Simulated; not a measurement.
# Sn7Ce3Ni2Ge, PBE: a self-consistent calculation at fixed positions

Program: an electronic-structure code (development build), plane waves with its own PAW datasets. The cell is a crystal's, with a point defect. It was generated, and needn't be a real material.

## Input

Lengths are in Å, energies in eV and positions fractional. Keys for the starting density, mixing and convergence are left out.

```yaml
crystal:
  lattice:
    - [4.577269, -0.006751, 0.023505]
    - [2.30883, -13.565697, 0.184186]
    - [-0.023505, 0.057646, -4.595607]
  atoms:
    - { symbol: Sn, position: [0.074466, 0.815637, 0.496928] }
    - { symbol: Sn, position: [0.895383, 0.191583, 0.491735] }
    - { symbol: Sn, position: [0.990276, 0.998182, 0.006952] }
    - { symbol: Ce, position: [0.496735, 0.011632, 0.498701] }
    - { symbol: Ce, position: [0.151339, 0.628729, 0.009716] }
    - { symbol: Ce, position: [0.817331, 0.372394, 0.011102] }
    - { symbol: Ni, position: [0.337317, 0.24646, 0.481353] }
    - { symbol: Ni, position: [0.633615, 0.748371, 0.485714] }
    - { symbol: Sn, position: [0.413935, 0.172418, 0.997318] }
    - { symbol: Sn, position: [0.560654, 0.825642, 0.021984] }
    - { symbol: Sn, position: [0.279548, 0.436337, 0.479379] }
    - { symbol: Sn, position: [0.713733, 0.557508, 0.506568] }
    - { symbol: Ge, position: [0.996649, 0.834217, 0.053275] }
kpoints:
  mp_grid: { grid: [4, 2, 4], shift: [0.5, 0.0, 0.0] }
magnetization:
  spin_polarized: false
scf:
  occupations: { method: fermi_dirac }
  lower_state_search: "off"
hamiltonian:
  pseudopotentials: { kind: paw }
  xc: pbe
basis:
  ecutwfc: 420
```

## Result

- Free energy: -77866.7761 eV per cell, -5989.7520 eV per atom (its zero depends on the PAW datasets)
- Energy extrapolated to zero smearing: -77866.4087 eV per cell
- Valence electrons: 184
- k-points at the start of the run: 16
- Spin: not polarised

Electrons near each atom are the smooth valence density's integral over a sphere (radii in Å: Sn 1.40, Ce 1.40, Ni 1.38, Ge 1.40). The spheres may overlap, only waves up to 11 Å⁻¹ are summed, and the values aren't ionic charges.

| Atom | Electrons |
|---|---|
| Sn 1 | 12.97 |
| Sn 2 | 12.46 |
| Sn 3 | 12.53 |
| Ce 4 | 9.41 |
| Ce 5 | 9.34 |
| Ce 6 | 9.31 |
| Ni 7 | 18.00 |
| Ni 8 | 17.92 |
| Sn 9 | 12.41 |
| Sn 10 | 13.01 |
| Sn 11 | 12.42 |
| Sn 12 | 12.42 |
| Ge 13 | 14.67 |

Long-wave Fourier components of the smooth valence density, as its integral over the cell times exp(-iG·r), in electrons:

| h k l | d, Å | Re | Im |
|---|---|---|---|
| 0 1 0 | 13.559 | 13.9 | 10.5 |
| 0 2 0 | 6.779 | -32.8 | 10.2 |
| 0 0 1 | 4.594 | -23.7 | -11.7 |
| 0 3 0 | 4.520 | -32.5 | -0.94 |
| 1 1 0 | 4.515 | -15.9 | 8.66 |
| 1 0 0 | 4.511 | -1.97 | -0.16 |
| 0 1 -1 | 4.385 | 16.3 | 12.3 |
| 0 1 1 | 4.318 | 22.7 | 8.74 |
| 1 2 0 | 4.088 | 12.5 | 13.3 |
| 1 -1 0 | 4.079 | 27.9 | -9.71 |
| 0 2 -1 | 3.849 | 11.2 | 4.74 |
| 0 2 1 | 3.760 | 21.8 | 14.7 |
| 1 3 0 | 3.503 | 11.6 | 6.27 |
| 1 -2 0 | 3.493 | 8.89 | -8.95 |

This state isn't known to be the ground state.
